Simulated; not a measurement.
# LaBAl2Ru2, PBE: a self-consistent calculation at fixed positions

Program: an electronic-structure code (development build), plane waves with its own PAW datasets. The cell is strained, with displaced atoms. It was generated, and needn't be a real material.

## Input

Lengths are in Å, energies in eV and positions fractional. Keys for the starting density, mixing and convergence are left out.

```yaml
crystal:
  lattice:
    - [4.2379, -0.008794, -0.007568]
    - [-0.008794, 4.236371, -0.002285]
    - [-0.010175, -0.003072, 5.697455]
  atoms:
    - { symbol: La, position: [0.001355, 0.007126, 0.499149] }
    - { symbol: B, position: [0.992033, 0.011753, 0.003577] }
    - { symbol: Al, position: [0.497734, 0.49898, 0.250983] }
    - { symbol: Al, position: [0.508045, 0.508524, 0.751719] }
    - { symbol: Ru, position: [0.995464, 0.498196, 0.999425] }
    - { symbol: Ru, position: [0.499423, 0.997393, 0.994779] }
kpoints:
  mp_grid: { grid: [4, 4, 3], shift: [0.5, 0.0, 0.5] }
magnetization:
  spin_polarized: false
scf:
  occupations: { method: fermi_dirac }
  lower_state_search: "off"
hamiltonian:
  pseudopotentials: { kind: paw }
  xc: pbe
basis:
  ecutwfc: 420
```

## Result

- Free energy: -19242.0951 eV per cell, -3207.0159 eV per atom (its zero depends on the PAW datasets)
- Energy extrapolated to zero smearing: -19242.0558 eV per cell
- Valence electrons: 52
- k-points at the start of the run: 24
- Spin: not polarised

Electrons near each atom are the smooth valence density's integral over a sphere (radii in Å: La 1.40, B 1.15, Al 1.40, Ru 1.40). The spheres may overlap, only waves up to 11 Å⁻¹ are summed, and the values aren't ionic charges.

| Atom | Electrons |
|---|---|
| La 1 | 8.21 |
| B 2 | 3.09 |
| Al 3 | 2.35 |
| Al 4 | 2.41 |
| Ru 5 | 15.44 |
| Ru 6 | 15.44 |

Long-wave Fourier components of the smooth valence density, as its integral over the cell times exp(-iG·r), in electrons:

| h k l | d, Å | Re | Im |
|---|---|---|---|
| 0 0 1 | 5.697 | 22.0 | 0.41 |
| 1 0 0 | 4.238 | 5.66 | 0.41 |
| 0 1 0 | 4.236 | 5.67 | -0.31 |
| 1 0 -1 | 3.406 | -3.20 | 0.79 |
| 0 1 -1 | 3.401 | -3.20 | -0.10 |
| 0 1 1 | 3.398 | -3.31 | 0.41 |
| 1 0 1 | 3.394 | -3.29 | 0.02 |
| 1 -1 0 | 3.002 | -13.0 | 0.30 |
| 1 1 0 | 2.990 | -13.0 | -0.89 |
| 0 0 2 | 2.849 | 22.2 | 0.67 |
| 1 -1 -1 | 2.658 | -19.1 | 0.35 |
| 1 -1 1 | 2.654 | -19.1 | -0.34 |
| 1 1 -1 | 2.651 | -19.1 | -0.04 |
| 1 1 1 | 2.644 | -18.9 | -0.74 |

This state isn't known to be the ground state.
